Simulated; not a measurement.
# AgHg2TiLa2Pd6, PBE: a self-consistent calculation at fixed positions

Program: an electronic-structure code (development build), plane waves with its own PAW datasets. The cell is a stack of two films. It was generated, and needn't be a real material.

## Input

Lengths are in Å, energies in eV and positions fractional. Keys for the starting density, mixing and convergence are left out.

```yaml
crystal:
  lattice:
    - [4.268846, -0.002063, -0.002931]
    - [-0.002063, 4.269775, -0.004451]
    - [-0.009389, -0.014257, 13.694138]
  atoms:
    - { symbol: Ag, position: [0.288439, 0.631556, 0.213477] }
    - { symbol: Hg, position: [0.406159, 0.207455, 0.06003] }
    - { symbol: Hg, position: [0.837946, 0.731404, 0.071164] }
    - { symbol: Ti, position: [0.792237, 0.157625, 0.215671] }
    - { symbol: La, position: [0.188553, 0.248836, 0.552148] }
    - { symbol: La, position: [0.065623, 0.194723, 0.897841] }
    - { symbol: Pd, position: [0.261022, 0.643616, 0.385053] }
    - { symbol: Pd, position: [0.178437, 0.66035, 0.731612] }
    - { symbol: Pd, position: [0.649191, 0.294542, 0.422491] }
    - { symbol: Pd, position: [0.652387, 0.288206, 0.716179] }
    - { symbol: Pd, position: [0.707776, 0.797159, 0.548978] }
    - { symbol: Pd, position: [0.6546, 0.676596, 0.906869] }
kpoints:
  mp_grid: { grid: [4, 4, 2], shift: [0.5, 0.5, 0.0] }
magnetization:
  spin_polarized: false
scf:
  occupations: { method: methfessel_paxton, width: 0.0104 }
  lower_state_search: "off"
hamiltonian:
  pseudopotentials: { kind: paw }
  xc: pbe
basis:
  ecutwfc: 420
```

## Result

- Free energy: -92053.3503 eV per cell, -7671.1125 eV per atom (its zero depends on the PAW datasets)
- Energy extrapolated to zero smearing: -92053.3502 eV per cell
- Valence electrons: 201
- k-points at the start of the run: 16
- Spin: not polarised

Electrons near each atom are the smooth valence density's integral over a sphere (radii in Å: Ag 1.40, Hg 1.40, Ti 1.40, La 1.40, Pd 1.40). The spheres may overlap, only waves up to 11 Å⁻¹ are summed, and the values aren't ionic charges.

| Atom | Electrons |
|---|---|
| Ag 1 | 18.25 |
| Hg 2 | 18.83 |
| Hg 3 | 18.92 |
| Ti 4 | 10.56 |
| La 5 | 8.39 |
| La 6 | 8.38 |
| Pd 7 | 17.45 |
| Pd 8 | 17.17 |
| Pd 9 | 17.49 |
| Pd 10 | 17.18 |
| Pd 11 | 17.25 |
| Pd 12 | 17.47 |

Long-wave Fourier components of the smooth valence density, as its integral over the cell times exp(-iG·r), in electrons:

| h k l | d, Å | Re | Im |
|---|---|---|---|
| 0 0 1 | 13.694 | 4.27 | -5.64 |
| 0 0 2 | 6.847 | 8.79 | -10.5 |
| 0 0 3 | 4.565 | -2.36 | -25.1 |
| 0 1 0 | 4.270 | -27.2 | 14.2 |
| 1 0 0 | 4.269 | -21.2 | 11.8 |
| 0 1 -1 | 4.079 | 3.31 | 4.66 |
| 1 0 -1 | 4.077 | 16.8 | -1.72 |
| 1 0 1 | 4.074 | -9.95 | 5.74 |
| 0 1 1 | 4.074 | 6.43 | 5.36 |
| 0 1 -2 | 3.626 | 15.6 | 13.2 |
| 1 0 -2 | 3.625 | -12.5 | 27.4 |
| 1 0 2 | 3.620 | -5.15 | 19.2 |
| 0 1 2 | 3.620 | 13.1 | -13.2 |
| 0 0 4 | 3.424 | 6.75 | 15.3 |

This state isn't known to be the ground state.
